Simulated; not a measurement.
# HgO2K2, PBE: a self-consistent calculation at fixed positions

Program: an electronic-structure code (development build), plane waves with its own PAW datasets. The cell is strained, with displaced atoms. It was generated, and needn't be a real material.

## Input

Lengths are in Å, energies in eV and positions fractional. Keys for the starting density, mixing and convergence are left out.

```yaml
crystal:
  lattice:
    - [0.134569, 4.025276, -0.022023]
    - [3.937499, 0.134569, 0.056105]
    - [1.936033, 2.119176, -6.965808]
  atoms:
    - { symbol: Hg, position: [0.972367, 0.989478, 0.028112] }
    - { symbol: O, position: [0.185989, 0.16539, 0.721616] }
    - { symbol: O, position: [0.867509, 0.822626, 0.275621] }
    - { symbol: K, position: [0.383893, 0.402426, 0.313726] }
    - { symbol: K, position: [0.717502, 0.706892, 0.645899] }
kpoints:
  mp_grid: { grid: [5, 5, 3], shift: [0.0, 0.5, 0.0] }
magnetization:
  spin_polarized: false
scf:
  occupations: { method: fermi_dirac }
  lower_state_search: "off"
hamiltonian:
  pseudopotentials: { kind: paw }
  xc: pbe
basis:
  ecutwfc: 420
```

## Result

- Free energy: -18023.0561 eV per cell, -3604.6112 eV per atom (its zero depends on the PAW datasets)
- Energy extrapolated to zero smearing: -18023.0560 eV per cell
- Valence electrons: 50
- k-points at the start of the run: 38
- Spin: not polarised

Electrons near each atom are the smooth valence density's integral over a sphere (radii in Å: Hg 1.40, O 0.95, K 1.40). The spheres may overlap, only waves up to 11 Å⁻¹ are summed, and the values aren't ionic charges.

| Atom | Electrons |
|---|---|
| Hg 1 | 19.17 |
| O 2 | 5.50 |
| O 3 | 5.81 |
| K 4 | 7.89 |
| K 5 | 7.87 |

Long-wave Fourier components of the smooth valence density, as the integral over the cell of the density times exp(-iG·r), in electrons:

| h k l | d, Å | Re | Im |
|---|---|---|---|
| 0 0 1 | 6.980 | 7.95 | -4.03 |
| 1 0 1 | 3.874 | 16.4 | -0.09 |
| 1 0 0 | 3.849 | 14.3 | 3.53 |
| 0 1 0 | 3.812 | 12.9 | 3.49 |
| 0 1 1 | 3.754 | 17.6 | -0.16 |
| 0 0 2 | 3.490 | -1.99 | -6.39 |
| 1 0 2 | 3.060 | 15.6 | -1.81 |
| 0 1 -1 | 3.046 | 12.6 | -1.90 |
| 1 0 -1 | 3.023 | 12.7 | 1.37 |
| 0 1 2 | 2.960 | 15.1 | -4.73 |
| 1 1 1 | 2.910 | 28.8 | -5.21 |
| 1 -1 0 | 2.719 | 28.5 | -0.25 |
| 1 1 0 | 2.698 | 3.86 | 5.63 |
| 1 1 2 | 2.674 | 7.57 | 0.60 |

This state isn't known to be the ground state.
